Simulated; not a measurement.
# Pb2Pd4Cd4, r2SCAN: a self-consistent calculation at fixed positions

Program: an electronic-structure code (development build), plane waves with its own PAW datasets. The cell is a known structure type with other elements put in, then strained and with its atoms displaced. It was generated, and needn't be a real material.

## Input

Lengths are in Å, energies in eV and positions fractional. Keys for the starting density, mixing and convergence are left out.

```yaml
crystal:
  lattice:
    - [7.75086, 0.093426, 0.129226]
    - [0.093426, 7.415143, -0.008692]
    - [0.062931, -0.004233, 3.687278]
  atoms:
    - { symbol: Pb, position: [0.980319, 0.027654, 0.962932] }
    - { symbol: Pb, position: [0.504445, 0.485756, 0.027036] }
    - { symbol: Pd, position: [0.379984, 0.888809, 0.005397] }
    - { symbol: Pd, position: [0.127304, 0.369607, 0.982133] }
    - { symbol: Pd, position: [0.620038, 0.130174, 0.973662] }
    - { symbol: Pd, position: [0.901918, 0.624839, 0.027762] }
    - { symbol: Cd, position: [0.177112, 0.675119, 0.519702] }
    - { symbol: Cd, position: [0.33454, 0.168917, 0.528498] }
    - { symbol: Cd, position: [0.816686, 0.356541, 0.495391] }
    - { symbol: Cd, position: [0.677038, 0.810739, 0.511489] }
kpoints:
  mp_grid: { grid: [3, 3, 5], shift: [0.0, 0.0, 0.0] }
magnetization:
  spin_polarized: false
scf:
  occupations: { method: fermi_dirac }
  lower_state_search: "off"
hamiltonian:
  pseudopotentials: { kind: paw }
  xc: r2scan
basis:
  ecutwfc: 500
```

## Result

- Free energy: -84859.1999 eV per cell, -8485.9200 eV per atom (its zero depends on the PAW datasets)
- Energy extrapolated to zero smearing: -84859.1300 eV per cell
- Valence electrons: 180
- k-points at the start of the run: 23
- Spin: not polarised

Electrons near each atom are the smooth valence density's integral over a sphere (radii in Å: Pb 1.40, Pd 1.40, Cd 1.40). The spheres may overlap, only waves up to 11 Å⁻¹ are summed, and the values aren't ionic charges.

| Atom | Electrons |
|---|---|
| Pb 1 | 12.00 |
| Pb 2 | 12.01 |
| Pd 3 | 17.26 |
| Pd 4 | 17.32 |
| Pd 5 | 17.32 |
| Pd 6 | 17.33 |
| Cd 7 | 18.70 |
| Cd 8 | 18.76 |
| Cd 9 | 18.73 |
| Cd 10 | 18.67 |

Long-wave Fourier components of the smooth valence density, as its integral over the cell times exp(-iG·r), in electrons:

| h k l | d, Å | Re | Im |
|---|---|---|---|
| 1 0 0 | 7.746 | -1.03 | 0.49 |
| 0 1 0 | 7.413 | -3.10 | -2.08 |
| 1 1 0 | 5.423 | -26.8 | 0.10 |
| 1 -1 0 | 5.291 | -25.1 | -5.83 |
| 2 0 0 | 3.873 | -12.6 | 1.45 |
| 0 2 0 | 3.707 | -13.5 | -1.61 |
| 0 0 1 | 3.686 | 10.7 | 6.73 |
| 2 1 0 | 3.468 | 6.75 | 2.97 |
| 2 -1 0 | 3.398 | -3.99 | 5.37 |
| 1 2 0 | 3.376 | -7.49 | -1.82 |
| 1 0 1 | 3.373 | 5.47 | -1.56 |
| 1 -2 0 | 3.312 | 10.1 | 4.79 |
| 0 1 -1 | 3.304 | -0.22 | -11.9 |
| 0 1 1 | 3.296 | 7.68 | 0.17 |

This state isn't known to be the ground state.
